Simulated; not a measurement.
# Au2Ir2, r2SCAN: a self-consistent calculation at fixed positions

Program: an electronic-structure code (development build), plane waves with its own PAW datasets. The cell is a known structure type with other elements put in, then strained and with its atoms displaced. It was generated, and needn't be a real material.

## Input

Lengths are in Å, energies in eV and positions fractional. Keys for the starting density, mixing and convergence are left out.

```yaml
crystal:
  lattice:
    - [4.033395, 0.136312, 0.065659]
    - [0.136312, 4.070764, -0.000383]
    - [0.062048, -0.000362, 3.819405]
  atoms:
    - { symbol: Au, position: [0.972986, 0.463409, 0.482908] }
    - { symbol: Au, position: [0.438063, 0.993783, 0.505267] }
    - { symbol: Ir, position: [0.991868, 0.998222, 0.985225] }
    - { symbol: Ir, position: [0.456857, 0.488018, 0.98366] }
kpoints:
  mp_grid: { grid: [5, 5, 5], shift: [0.5, 0.5, 0.0] }
magnetization:
  spin_polarized: false
scf:
  occupations: { method: fermi_dirac, width: 0.0579 }
  lower_state_search: "off"
hamiltonian:
  pseudopotentials: { kind: paw }
  xc: r2scan
basis:
  ecutwfc: 500
```

## Result

- Free energy: -50221.7508 eV per cell, -12555.4377 eV per atom (its zero depends on the PAW datasets)
- Energy extrapolated to zero smearing: -50221.7187 eV per cell
- Valence electrons: 72
- k-points at the start of the run: 63
- Spin: not polarised

Electrons near each atom are the smooth valence density's integral over a sphere (radii in Å: Au 1.40, Ir 1.40). The spheres may overlap, only waves up to 11 Å⁻¹ are summed, and the values aren't ionic charges.

| Atom | Electrons |
|---|---|
| Au 1 | 18.12 |
| Au 2 | 18.15 |
| Ir 3 | 16.02 |
| Ir 4 | 15.96 |

Long-wave Fourier components of the smooth valence density, as its integral over the cell times exp(-iG·r), in electrons:

| h k l | d, Å | Re | Im |
|---|---|---|---|
| 0 1 0 | 4.064 | 0.40 | -3.52 |
| 1 0 0 | 4.025 | 1.31 | -5.72 |
| 0 0 1 | 3.818 | -3.71 | 1.33 |
| 1 1 0 | 2.961 | -2.13 | -5.37 |
| 1 0 1 | 2.816 | 0.28 | -1.26 |
| 0 1 -1 | 2.785 | -0.08 | 0.04 |
| 0 1 1 | 2.780 | -0.52 | 2.87 |
| 1 -1 0 | 2.768 | -2.91 | -0.93 |
| 1 0 -1 | 2.726 | -0.80 | 1.82 |
| 1 1 1 | 2.366 | 30.3 | 12.3 |
| 1 1 -1 | 2.315 | 30.5 | 7.96 |
| 1 -1 1 | 2.267 | 30.3 | 6.06 |
| 1 -1 -1 | 2.216 | 29.4 | 1.99 |
| 0 2 0 | 2.032 | 25.4 | 4.78 |

This state isn't known to be the ground state.
